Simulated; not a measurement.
# Br8Mo2Rb2, r2SCAN: a self-consistent calculation at fixed positions

Program: an electronic-structure code (development build), plane waves with its own PAW datasets. The cell is a known structure type with other elements put in, at an estimated volume. It was generated, and needn't be a real material.

## Input

Lengths are in Å, energies in eV and positions fractional. Keys for the starting density, mixing and convergence are left out.

```yaml
crystal:
  lattice:
    - [6.468418, 0.0, 6.387167]
    - [0.0, 6.248669, 0.0]
    - [-3.888041, 0.0, 6.387167]
  atoms:
    - { symbol: Br, position: [0.1183, 0.9835, 0.26] }
    - { symbol: Br, position: [0.3817, 0.4835, 0.24] }
    - { symbol: Br, position: [0.8817, 0.0165, 0.74] }
    - { symbol: Br, position: [0.6183, 0.5165, 0.76] }
    - { symbol: Br, position: [0.1691, 0.2949, 0.8728] }
    - { symbol: Br, position: [0.3309, 0.7949, 0.6272] }
    - { symbol: Br, position: [0.8309, 0.7051, 0.1272] }
    - { symbol: Br, position: [0.6691, 0.2051, 0.3728] }
    - { symbol: Mo, position: [0.0, 0.0, 0.0] }
    - { symbol: Mo, position: [0.5, 0.5, 0.5] }
    - { symbol: Rb, position: [0.0, 0.5, 0.5] }
    - { symbol: Rb, position: [0.5, 0.0, 0.0] }
kpoints:
  mp_grid: { grid: [2, 3, 3], shift: [0.5, 0.0, 0.0] }
magnetization:
  spin_polarized: false
scf:
  occupations: { method: fermi_dirac }
  lower_state_search: "off"
hamiltonian:
  pseudopotentials: { kind: paw }
  xc: r2scan
basis:
  ecutwfc: 500
```

## Result

- Free energy: -38842.4856 eV per cell, -3236.8738 eV per atom (its zero depends on the PAW datasets)
- Energy extrapolated to zero smearing: -38842.2647 eV per cell
- Valence electrons: 102
- k-points at the start of the run: 6
- Spin: not polarised

Electrons near each atom are the smooth valence density's integral over a sphere (radii in Å: Br 1.40, Mo 1.40, Rb 1.40). The spheres may overlap, only waves up to 11 Å⁻¹ are summed, and the values aren't ionic charges.

| Atom | Electrons |
|---|---|
| Br 1 | 6.17 |
| Br 2 | 6.17 |
| Br 3 | 6.17 |
| Br 4 | 6.17 |
| Br 5 | 6.14 |
| Br 6 | 6.14 |
| Br 7 | 6.14 |
| Br 8 | 6.14 |
| Mo 9 | 12.48 |
| Mo 10 | 12.48 |
| Rb 11 | 7.44 |
| Rb 12 | 7.44 |

Long-wave Fourier components of the smooth valence density, as its integral over the cell times exp(-iG·r), in electrons:

| h k l | d, Å | Re | Im |
|---|---|---|---|
| 1 0 1 | 6.387 | 15.2 | 0.00 |
| 1 1 0 | 5.104 | 21.3 | 0.00 |
| 1 -1 0 | 5.104 | 21.3 | 0.00 |
| 1 0 -1 | 5.076 | 16.0 | 0.00 |
| 0 1 1 | 4.741 | 28.6 | 0.00 |
| 0 1 -1 | 4.741 | 28.6 | 0.00 |
| 1 1 1 | 4.467 | -3.32 | 0.00 |
| 1 -1 1 | 4.467 | 3.32 | 0.00 |
| 2 0 0 | 4.423 | 24.1 | 0.00 |
| 1 1 -1 | 3.940 | -16.8 | 0.00 |
| 1 -1 -1 | 3.940 | 16.8 | 0.00 |
| 0 0 2 | 3.638 | 12.7 | 0.00 |
| 2 1 0 | 3.610 | -10.8 | 0.00 |
| 2 -1 0 | 3.610 | 10.8 | 0.00 |

This state isn't known to be the ground state.
